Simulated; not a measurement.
# Ni2CB2La, CAM-B3LYP: a self-consistent calculation at fixed positions

Program: an electronic-structure code (development build), plane waves with its own PAW datasets. The cell is a known structure type with other elements put in, at an estimated volume. It was generated, and needn't be a real material.

## Input

Lengths are in Å, energies in eV and positions fractional. Keys for the starting density, mixing and convergence are left out.

```yaml
crystal:
  lattice:
    - [0.0, 3.720617, 0.0]
    - [3.720617, 0.0, 0.0]
    - [1.860308, 1.860308, -5.005771]
  atoms:
    - { symbol: Ni, position: [0.75, 0.25, 0.5] }
    - { symbol: Ni, position: [0.25, 0.75, 0.5] }
    - { symbol: C, position: [0.0, 0.0, 0.0] }
    - { symbol: B, position: [0.145, 0.145, 0.71] }
    - { symbol: B, position: [0.855, 0.855, 0.29] }
    - { symbol: La, position: [0.5, 0.5, 0.0] }
kpoints:
  mp_grid: { grid: [3, 3, 2], shift: [0, 0, 0] }
magnetization:
  spin_polarized: false
scf:
  occupations: { method: fermi_dirac }
hamiltonian:
  pseudopotentials: { kind: paw }
  xc: cam_b3lyp
total_charge: -2
basis:
  ecutwfc: 420
```

## Result

The hybrid ran on the mesh above. Its free energy and density were then corrected to a 5×5×4 mesh, by adding the change that a BLYP run showed between the two meshes.

- Free energy: -18503.5188 eV per cell, -3083.9198 eV per atom (its zero depends on the PAW datasets)
- Valence electrons: 59
- k-points at the start of the run: 8
- Spin: not polarised

Electrons near each atom are the smooth valence density's integral over a sphere (radii in Å: Ni 1.38, C 1.06, B 1.15, La 1.40). The spheres may overlap, only waves up to 11 Å⁻¹ are summed, and the values aren't ionic charges.

| Atom | Electrons |
|---|---|
| Ni 1 | 18.44 |
| Ni 2 | 18.44 |
| C 3 | 4.50 |
| B 4 | 3.58 |
| B 5 | 3.58 |
| La 6 | 8.70 |

Long-wave Fourier components of the smooth valence density, as its integral over the cell times exp(-iG·r), in electrons:

| h k l | d, Å | Re | Im |
|---|---|---|---|
| 0 0 1 | 5.006 | -22.9 | 0.00 |
| 0 1 1 | 3.488 | -0.14 | 0.00 |
| 1 0 1 | 3.488 | -0.14 | 0.00 |
| 0 1 0 | 3.488 | -0.14 | 0.00 |
| 1 0 0 | 3.488 | -0.14 | 0.00 |
| 1 -1 0 | 2.631 | -18.1 | 0.00 |
| 1 1 1 | 2.631 | -18.1 | 0.00 |
| 0 0 2 | 2.503 | 27.8 | 0.00 |
| 0 1 2 | 2.484 | -2.56 | 0.00 |
| 0 1 -1 | 2.484 | -2.55 | 0.00 |
| 1 0 2 | 2.484 | -2.56 | 0.00 |
| 1 0 -1 | 2.484 | -2.55 | 0.00 |
| 1 1 2 | 2.329 | 27.4 | 0.00 |
| 1 -1 1 | 2.329 | 27.4 | 0.00 |

This state isn't known to be the ground state.
